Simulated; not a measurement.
# Ru2Te3F, PBE +U with spin-orbit coupling: a self-consistent calculation at fixed positions

Program: an electronic-structure code (development build), plane waves with its own PAW datasets. The cell is a crystal's, with a point defect. It was generated, and needn't be a real material.

## Input

Lengths are in Å, energies in eV and positions fractional. Keys for the starting density, mixing and convergence are left out.

```yaml
crystal:
  lattice:
    - [5.090906, -0.161222, 0.047052]
    - [-0.195127, 6.115421, -0.032098]
    - [0.035673, -0.020107, 3.616548]
  atoms:
    - { symbol: Ru, position: [0.004686, 0.990945, 0.012822], spin: 2, spin_axis: [0.00986, -0.00556, 0.99994] }
    - { symbol: Ru, position: [0.513029, 0.497002, 0.516783], spin: 2, spin_axis: [0.00986, -0.00556, 0.99994] }
    - { symbol: Te, position: [0.203637, 0.350374, 0.985112] }
    - { symbol: Te, position: [0.776899, 0.640904, 0.991588] }
    - { symbol: Te, position: [0.713793, 0.129896, 0.530864] }
    - { symbol: F, position: [0.28469, 0.879726, 0.502077] }
kpoints:
  mp_grid: { grid: [4, 3, 5], shift: [0.0, 0.0, 0.5] }
magnetization:
  noncollinear: true
  spin_orbit: true
scf:
  occupations: { method: fermi_dirac }
hamiltonian:
  pseudopotentials: { kind: paw_fr }
  xc: pbe
  hubbard:
    sites: [{ species: Ru, l: d, u_eff: 1.48 }]
    projectors: all-electron-ortho-atomic
total_charge: -1
basis:
  ecutwfc: 420
```

## Result

- Free energy: -33496.3267 eV per cell, -5582.7211 eV per atom (its zero depends on the PAW datasets)
- Energy extrapolated to zero smearing: -33496.2904 eV per cell
- Valence electrons: 88
- k-points at the start of the run: 60
- Spin: spinor wavefunctions, with every site's spin moment under 0.01 μB

Electrons near each atom are the smooth valence density's integral over a sphere (radii in Å: Ru 1.40, Te 1.40, F 0.96). The spheres may overlap, only waves up to 11 Å⁻¹ are summed, and the values aren't ionic charges.

| Atom | Electrons |
|---|---|
| Ru 1 | 15.74 |
| Ru 2 | 15.92 |
| Te 3 | 14.62 |
| Te 4 | 14.74 |
| Te 5 | 14.42 |
| F 6 | 6.65 |

Eigenvalues of the Hubbard occupation matrices (spin and orbital together):

- Ru 1 4d: 0.54 0.54 0.59 0.59 0.88 0.88 0.90 0.90 0.94 0.94
- Ru 2 4d: 0.60 0.60 0.61 0.61 0.87 0.87 0.90 0.90 0.93 0.93

Long-wave Fourier components of the smooth valence density, as its integral over the cell times exp(-iG·r), in electrons:

| h k l | d, Å | Re | Im |
|---|---|---|---|
| 0 1 0 | 6.106 | -2.61 | -5.41 |
| 1 0 0 | 5.082 | 1.59 | 7.42 |
| 1 -1 0 | 4.034 | 23.6 | 0.67 |
| 1 1 0 | 3.790 | 12.2 | 1.94 |
| 0 0 1 | 3.616 | 5.03 | 4.02 |
| 0 1 -1 | 3.125 | -4.00 | 4.99 |
| 0 1 1 | 3.098 | -0.59 | 2.15 |
| 0 2 0 | 3.053 | 14.8 | -2.78 |
| 1 0 1 | 2.973 | 25.3 | -6.26 |
| 1 0 -1 | 2.921 | 27.7 | -2.36 |
| 1 -1 1 | 2.721 | 21.4 | -1.12 |
| 1 -2 0 | 2.693 | -30.2 | -1.61 |
| 1 -1 -1 | 2.664 | 23.0 | -0.17 |
| 1 1 1 | 2.626 | -23.2 | -2.90 |

This state isn't known to be the ground state.
